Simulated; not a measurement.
# WAl15N16, r2SCAN +U: a self-consistent calculation at fixed positions

Program: an electronic-structure code (development build), plane waves with its own PAW datasets. The cell is a crystal's, with a point defect. It was generated, and needn't be a real material.

## Input

Lengths are in Å, energies in eV and positions fractional. Keys for the starting density, mixing and convergence are left out.

```yaml
crystal:
  lattice:
    - [-4.39806636, 4.39806636, 4.39806636]
    - [4.39806636, -4.39806636, 4.39806636]
    - [4.39806636, 4.39806636, -4.39806636]
  atoms:
    - { symbol: W, position: [0.0, 0.0, 0.0], spin: 2.0 }
    - { symbol: Al, position: [0.0, 0.25, 0.75] }
    - { symbol: Al, position: [0.0, 0.5, 0.5] }
    - { symbol: Al, position: [0.0, 0.75, 0.25] }
    - { symbol: Al, position: [0.25, 0.0, 0.75] }
    - { symbol: Al, position: [0.25, 0.25, 0.5] }
    - { symbol: Al, position: [0.25, 0.5, 0.25] }
    - { symbol: Al, position: [0.25, 0.75, 0.0] }
    - { symbol: Al, position: [0.5, 0.0, 0.5] }
    - { symbol: Al, position: [0.5, 0.25, 0.25] }
    - { symbol: Al, position: [0.5, 0.5, 0.0] }
    - { symbol: Al, position: [0.5, 0.75, 0.75] }
    - { symbol: Al, position: [0.75, 0.0, 0.25] }
    - { symbol: Al, position: [0.75, 0.25, 0.0] }
    - { symbol: Al, position: [0.75, 0.5, 0.75] }
    - { symbol: Al, position: [0.75, 0.75, 0.5] }
    - { symbol: "N", position: [0.25, 0.25, 0.25] }
    - { symbol: "N", position: [0.25, 0.5, 0.0] }
    - { symbol: "N", position: [0.25, 0.75, 0.75] }
    - { symbol: "N", position: [0.25, 0.0, 0.5] }
    - { symbol: "N", position: [0.5, 0.25, 0.0] }
    - { symbol: "N", position: [0.5, 0.5, 0.75] }
    - { symbol: "N", position: [0.5, 0.75, 0.5] }
    - { symbol: "N", position: [0.5, 0.0, 0.25] }
    - { symbol: "N", position: [0.75, 0.25, 0.75] }
    - { symbol: "N", position: [0.75, 0.5, 0.5] }
    - { symbol: "N", position: [0.75, 0.75, 0.25] }
    - { symbol: "N", position: [0.75, 0.0, 0.0] }
    - { symbol: "N", position: [0.0, 0.25, 0.5] }
    - { symbol: "N", position: [0.0, 0.5, 0.25] }
    - { symbol: "N", position: [0.0, 0.75, 0.0] }
    - { symbol: "N", position: [0.0, 0.0, 0.75] }
kpoints:
  mp_grid: { grid: [3, 3, 3], shift: [0.5, 0.5, 0.5] }
magnetization:
  spin_polarized: true
scf:
  occupations: { method: gaussian, width: 0.0232 }
hamiltonian:
  pseudopotentials: { kind: paw }
  xc: r2scan
  hubbard:
    projectors: all-electron-ortho-atomic
    sites: [{ species: W, l: d, u_eff: 4.56 }]
basis:
  ecutwfc: 500
total_charge: 1
```

## Result

- Free energy: -24711.6247 eV per cell, -772.2383 eV per atom (its zero depends on the PAW datasets)
- Energy extrapolated to zero smearing: -24711.6247 eV per cell
- Valence electrons: 138
- k-points at the start of the run: 4
- Spin: collinear
- Total spin moment of the cell: about 2.0 μB

Electrons near each atom are the smooth valence density's integral over a sphere (radii in Å: W 1.40, Al 1.40, N 1.02). The spheres may overlap, only waves up to 11 Å⁻¹ are summed, and the values aren't ionic charges. The spin moments are the program's own, from other spheres that don't overlap.

| Atom | Electrons | Spin moment, μB |
|---|---|---|
| W 1 | 13.49 | 0.78 |
| Al 2 | 3.33 | 0.00 |
| Al 3 | 3.32 | 0.00 |
| Al 4 | 3.33 | 0.00 |
| Al 5 | 3.33 | 0.00 |
| Al 6 | 3.33 | 0.00 |
| Al 7 | 3.33 | 0.00 |
| Al 8 | 3.33 | 0.00 |
| Al 9 | 3.32 | 0.00 |
| Al 10 | 3.33 | 0.00 |
| Al 11 | 3.32 | 0.00 |
| Al 12 | 3.33 | 0.00 |
| Al 13 | 3.33 | 0.00 |
| Al 14 | 3.33 | 0.00 |
| Al 15 | 3.33 | 0.00 |
| Al 16 | 3.33 | 0.00 |
| N 17 | 5.29 | 0.02 |
| N 18 | 5.17 | 0.00 |
| N 19 | 5.17 | 0.00 |
| N 20 | 5.17 | 0.00 |
| N 21 | 5.17 | 0.00 |
| N 22 | 5.17 | 0.00 |
| N 23 | 5.17 | 0.00 |
| N 24 | 5.17 | 0.00 |
| N 25 | 5.17 | 0.00 |
| N 26 | 5.17 | 0.00 |
| N 27 | 5.17 | 0.00 |
| N 28 | 5.29 | 0.02 |
| N 29 | 5.17 | 0.00 |
| N 30 | 5.17 | 0.00 |
| N 31 | 5.29 | 0.02 |
| N 32 | 5.29 | 0.02 |

Eigenvalues of the Hubbard occupation matrices (spin up; spin down):

- W 1 5d: 0.36 0.36 0.36 0.97 0.97; 0.15 0.15 0.33 0.33 0.33

Long-wave Fourier components of the smooth valence density, as its integral over the cell times exp(-iG·r), in electrons:

| h k l | d, Å | Re | Im |
|---|---|---|---|
| 0 0 1 | 6.220 | 9.60 | 0.00 |
| 0 1 0 | 6.220 | 9.60 | 0.00 |
| 0 1 -1 | 6.220 | 9.60 | 0.00 |
| 1 0 0 | 6.220 | 9.60 | 0.00 |
| 1 0 -1 | 6.220 | 9.60 | 0.00 |
| 1 -1 0 | 6.220 | 9.60 | 0.00 |
| 1 1 -1 | 4.398 | 8.67 | 0.00 |
| 1 -1 1 | 4.398 | 8.67 | 0.00 |
| 1 -1 -1 | 4.398 | 8.67 | 0.00 |
| 0 2 -1 | 3.591 | 7.81 | 0.08 |
| 1 1 0 | 3.591 | 7.81 | -0.08 |
| 1 1 -2 | 3.591 | 7.81 | -0.08 |
| 0 1 1 | 3.591 | 7.81 | -0.08 |
| 0 1 -2 | 3.591 | 7.81 | -0.08 |

This state isn't known to be the ground state.
